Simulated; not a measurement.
# Au4Ga8Na4, r2SCAN: a self-consistent calculation at fixed positions

Program: an electronic-structure code (development build), plane waves with its own PAW datasets. The cell is a known structure type with other elements put in, at an estimated volume. It was generated, and needn't be a real material.

## Input

Lengths are in Å, energies in eV and positions fractional. Keys for the starting density, mixing and convergence are left out.

```yaml
crystal:
  lattice:
    - [6.610746, 0.0, 0.0]
    - [0.0, 7.918522, 0.0]
    - [-1.670284, 0.0, 6.134963]
  atoms:
    - { symbol: Au, position: [0.2176, 0.6311, 0.0087] }
    - { symbol: Au, position: [0.7824, 0.1311, 0.4913] }
    - { symbol: Au, position: [0.7824, 0.3689, 0.9913] }
    - { symbol: Au, position: [0.2176, 0.8689, 0.5087] }
    - { symbol: Ga, position: [0.4157, 0.8314, 0.2506] }
    - { symbol: Ga, position: [0.5843, 0.3314, 0.2494] }
    - { symbol: Ga, position: [0.5843, 0.1686, 0.7494] }
    - { symbol: Ga, position: [0.4157, 0.6686, 0.7506] }
    - { symbol: Na, position: [0.275, 0.366, 0.488] }
    - { symbol: Na, position: [0.725, 0.866, 0.012] }
    - { symbol: Na, position: [0.725, 0.634, 0.512] }
    - { symbol: Na, position: [0.275, 0.134, 0.988] }
    - { symbol: Ga, position: [0.9795, 0.5764, 0.2122] }
    - { symbol: Ga, position: [0.0205, 0.0764, 0.2878] }
    - { symbol: Ga, position: [0.0205, 0.4236, 0.7878] }
    - { symbol: Ga, position: [0.9795, 0.9236, 0.7122] }
kpoints:
  mp_grid: { grid: [3, 3, 3], shift: [0.0, 0.5, 0.5] }
magnetization:
  spin_polarized: false
scf:
  occupations: { method: fermi_dirac }
  lower_state_search: "off"
hamiltonian:
  pseudopotentials: { kind: paw }
  xc: r2scan
basis:
  ecutwfc: 500
```

## Result

- Free energy: -88925.3167 eV per cell, -5557.8323 eV per atom (its zero depends on the PAW datasets)
- Energy extrapolated to zero smearing: -88925.2250 eV per cell
- Valence electrons: 216
- k-points at the start of the run: 10
- Spin: not polarised

Electrons near each atom are the smooth valence density's integral over a sphere (radii in Å: Au 1.40, Ga 1.40, Na 1.40). The spheres may overlap, only waves up to 11 Å⁻¹ are summed, and the values aren't ionic charges.

| Atom | Electrons |
|---|---|
| Au 1 | 18.25 |
| Au 2 | 18.25 |
| Au 3 | 18.25 |
| Au 4 | 18.25 |
| Ga 5 | 12.17 |
| Ga 6 | 12.17 |
| Ga 7 | 12.17 |
| Ga 8 | 12.17 |
| Na 9 | 8.36 |
| Na 10 | 8.36 |
| Na 11 | 8.36 |
| Na 12 | 8.36 |
| Ga 13 | 12.28 |
| Ga 14 | 12.28 |
| Ga 15 | 12.28 |
| Ga 16 | 12.28 |

Long-wave Fourier components of the smooth valence density, as its integral over the cell times exp(-iG·r), in electrons:

| h k l | d, Å | Re | Im |
|---|---|---|---|
| 1 0 0 | 6.379 | 14.6 | 0.00 |
| 1 1 0 | 4.967 | 39.3 | 0.00 |
| 1 -1 0 | 4.967 | -39.3 | 0.00 |
| 0 1 1 | 4.850 | -31.2 | 0.00 |
| 0 1 -1 | 4.850 | -31.2 | 0.00 |
| 1 1 -1 | 4.316 | -8.33 | 0.00 |
| 1 -1 -1 | 4.316 | -8.33 | 0.00 |
| 0 2 0 | 3.959 | -5.41 | 0.00 |
| 1 1 1 | 3.524 | -28.9 | 0.00 |
| 1 -1 1 | 3.524 | -28.9 | 0.00 |
| 1 2 0 | 3.364 | 38.7 | 0.00 |
| 1 -2 0 | 3.364 | 38.7 | 0.00 |
| 0 2 1 | 3.327 | 1.45 | 0.00 |
| 0 2 -1 | 3.327 | -1.45 | 0.00 |

This state isn't known to be the ground state.
